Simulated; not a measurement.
# Cl4OsCsHgN3O6, r2SCAN: a self-consistent calculation at fixed positions

Program: an electronic-structure code (development build), plane waves with its own PAW datasets. The cell is a stack of two films. It was generated, and needn't be a real material.

## Input

Lengths are in Å, energies in eV and positions fractional. Keys for the starting density, mixing and convergence are left out.

```yaml
crystal:
  lattice:
    - [5.590441, 0.00603, 0.010372]
    - [-0.145809, -5.410804, 0.012133]
    - [0.018277, -0.021851, 9.756743]
  atoms:
    - { symbol: Cl, position: [0.97309, 0.446224, 0.284428] }
    - { symbol: Cl, position: [0.35313, 0.06869, 0.279788] }
    - { symbol: Os, position: [0.17068, 0.247999, 0.09167] }
    - { symbol: Cl, position: [0.452105, 0.540682, 0.096122] }
    - { symbol: Cl, position: [0.876863, 0.96919, 0.092524] }
    - { symbol: Cs, position: [0.266748, 0.225039, 0.630045] }
    - { symbol: Hg, position: [0.764631, 0.719025, 0.895742] }
    - { symbol: "N", position: [0.759719, 0.221336, 0.897873] }
    - { symbol: "N", position: [0.264711, 0.72576, 0.896733] }
    - { symbol: "N", position: [0.760395, 0.736295, 0.634222] }
    - { symbol: O, position: [0.505986, 0.230047, 0.896938] }
    - { symbol: O, position: [0.024302, 0.232433, 0.894695] }
    - { symbol: O, position: [0.26448, 0.722316, 0.762162] }
    - { symbol: O, position: [0.266443, 0.725053, 0.502166] }
    - { symbol: O, position: [0.76544, 0.460947, 0.635052] }
    - { symbol: O, position: [0.76228, 0.987428, 0.633453] }
kpoints:
  mp_grid: { grid: [3, 4, 2], shift: [0.0, 0.5, 0.5] }
magnetization:
  spin_polarized: false
scf:
  occupations: { method: fermi_dirac }
  lower_state_search: "off"
hamiltonian:
  pseudopotentials: { kind: paw }
  xc: r2scan
total_charge: -2
basis:
  ecutwfc: 500
```

## Result

- Free energy: -39775.1787 eV per cell, -2485.9487 eV per atom (its zero depends on the PAW datasets)
- Energy extrapolated to zero smearing: -39774.9148 eV per cell
- Valence electrons: 126
- k-points at the start of the run: 12
- Spin: not polarised

Electrons near each atom are the smooth valence density's integral over a sphere (radii in Å: Cl 1.28, Os 1.40, Cs 1.40, Hg 1.40, N 1.02, O 0.95). The spheres may overlap, only waves up to 11 Å⁻¹ are summed, and the values aren't ionic charges.

| Atom | Electrons |
|---|---|
| Cl 1 | 6.21 |
| Cl 2 | 6.28 |
| Os 3 | 15.04 |
| Cl 4 | 6.42 |
| Cl 5 | 6.48 |
| Cs 6 | 6.75 |
| Hg 7 | 18.59 |
| N 8 | 5.02 |
| N 9 | 4.95 |
| N 10 | 5.01 |
| O 11 | 5.62 |
| O 12 | 5.65 |
| O 13 | 5.76 |
| O 14 | 5.33 |
| O 15 | 5.49 |
| O 16 | 5.66 |

Long-wave Fourier components of the smooth valence density, as its integral over the cell times exp(-iG·r), in electrons:

| h k l | d, Å | Re | Im |
|---|---|---|---|
| 0 0 1 | 9.757 | 30.8 | 19.9 |
| 1 0 0 | 5.588 | 7.99 | 1.25 |
| 0 1 0 | 5.411 | -3.04 | -0.77 |
| 0 0 2 | 4.878 | 6.60 | -2.70 |
| 1 0 1 | 4.857 | -14.7 | 1.26 |
| 1 0 -1 | 4.841 | 23.8 | 8.50 |
| 0 1 1 | 4.741 | -16.9 | -8.11 |
| 0 1 -1 | 4.723 | 15.6 | -5.22 |
| 1 -1 0 | 3.943 | 16.9 | 4.96 |
| 1 1 0 | 3.834 | -15.6 | -6.27 |
| 1 0 2 | 3.682 | -9.52 | -0.78 |
| 1 0 -2 | 3.668 | 10.2 | 3.77 |
| 1 -1 -1 | 3.656 | 17.6 | 5.77 |
| 1 -1 1 | 3.655 | 23.7 | 7.08 |

This state isn't known to be the ground state.
